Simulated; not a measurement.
# Cs2Gd2Mn2S6, PBE: a self-consistent calculation at fixed positions

Program: an electronic-structure code (development build), plane waves with its own PAW datasets. The cell is a known structure type with other elements put in, then strained and with its atoms displaced. It was generated, and needn't be a real material.

## Input

Lengths are in Å, energies in eV and positions fractional. Keys for the starting density, mixing and convergence are left out.

```yaml
crystal:
  lattice:
    - [4.287236, 0.01097, -0.036043]
    - [2.123207, -7.883454, -0.036995]
    - [0.094782, -0.026816, -11.010095]
  atoms:
    - { symbol: Cs, position: [0.698558, 0.584367, 0.739275] }
    - { symbol: Cs, position: [0.225133, 0.528192, 0.231345] }
    - { symbol: Gd, position: [0.013079, 0.012999, 0.015795] }
    - { symbol: Gd, position: [0.978836, 0.967616, 0.49949] }
    - { symbol: Mn, position: [0.503384, 0.068858, 0.749915] }
    - { symbol: Mn, position: [0.588394, 0.918691, 0.250456] }
    - { symbol: S, position: [0.403013, 0.269105, 0.896244] }
    - { symbol: S, position: [0.606594, 0.780704, 0.455294] }
    - { symbol: S, position: [0.585417, 0.743949, 0.061085] }
    - { symbol: S, position: [0.374252, 0.232885, 0.579117] }
    - { symbol: S, position: [0.979883, 0.927742, 0.756267] }
    - { symbol: S, position: [0.940574, 0.047257, 0.25265] }
kpoints:
  mp_grid: { grid: [4, 3, 2], shift: [0.0, 0.0, 0.5] }
magnetization:
  spin_polarized: false
scf:
  occupations: { method: fermi_dirac }
  lower_state_search: "off"
hamiltonian:
  pseudopotentials: { kind: paw }
  xc: pbe
basis:
  ecutwfc: 420
```

## Result

- Free energy: -43213.5616 eV per cell, -3601.1301 eV per atom (its zero depends on the PAW datasets)
- Energy extrapolated to zero smearing: -43212.5660 eV per cell
- Valence electrons: 120
- k-points at the start of the run: 12
- Spin: not polarised

Electrons near each atom are the smooth valence density's integral over a sphere (radii in Å: Cs 1.40, Gd 1.40, Mn 1.40, S 1.32). The spheres may overlap, only waves up to 11 Å⁻¹ are summed, and the values aren't ionic charges.

| Atom | Electrons |
|---|---|
| Cs 1 | 6.69 |
| Cs 2 | 6.70 |
| Gd 3 | 15.75 |
| Gd 4 | 15.86 |
| Mn 5 | 14.71 |
| Mn 6 | 14.53 |
| S 7 | 5.23 |
| S 8 | 5.37 |
| S 9 | 5.23 |
| S 10 | 5.21 |
| S 11 | 5.47 |
| S 12 | 5.56 |

Long-wave Fourier components of the smooth valence density, as its integral over the cell times exp(-iG·r), in electrons:

| h k l | d, Å | Re | Im |
|---|---|---|---|
| 0 0 1 | 11.009 | -0.28 | 0.77 |
| 0 1 0 | 7.889 | 54.2 | 8.79 |
| 0 1 1 | 6.427 | 13.0 | -4.94 |
| 0 1 -1 | 6.397 | -17.5 | -2.99 |
| 0 0 2 | 5.504 | -7.30 | -4.68 |
| 0 1 2 | 4.525 | 8.42 | -0.79 |
| 0 1 -2 | 4.504 | 5.40 | 0.52 |
| 1 0 0 | 4.142 | -2.32 | 8.63 |
| 1 1 0 | 4.131 | -1.43 | 10.6 |
| 0 2 0 | 3.944 | 35.4 | 0.64 |
| 1 0 1 | 3.896 | 1.94 | -9.46 |
| 1 1 1 | 3.891 | 0.27 | -8.12 |
| 1 0 -1 | 3.858 | -1.93 | 2.60 |
| 1 1 -1 | 3.846 | 5.58 | -2.80 |

This state isn't known to be the ground state.
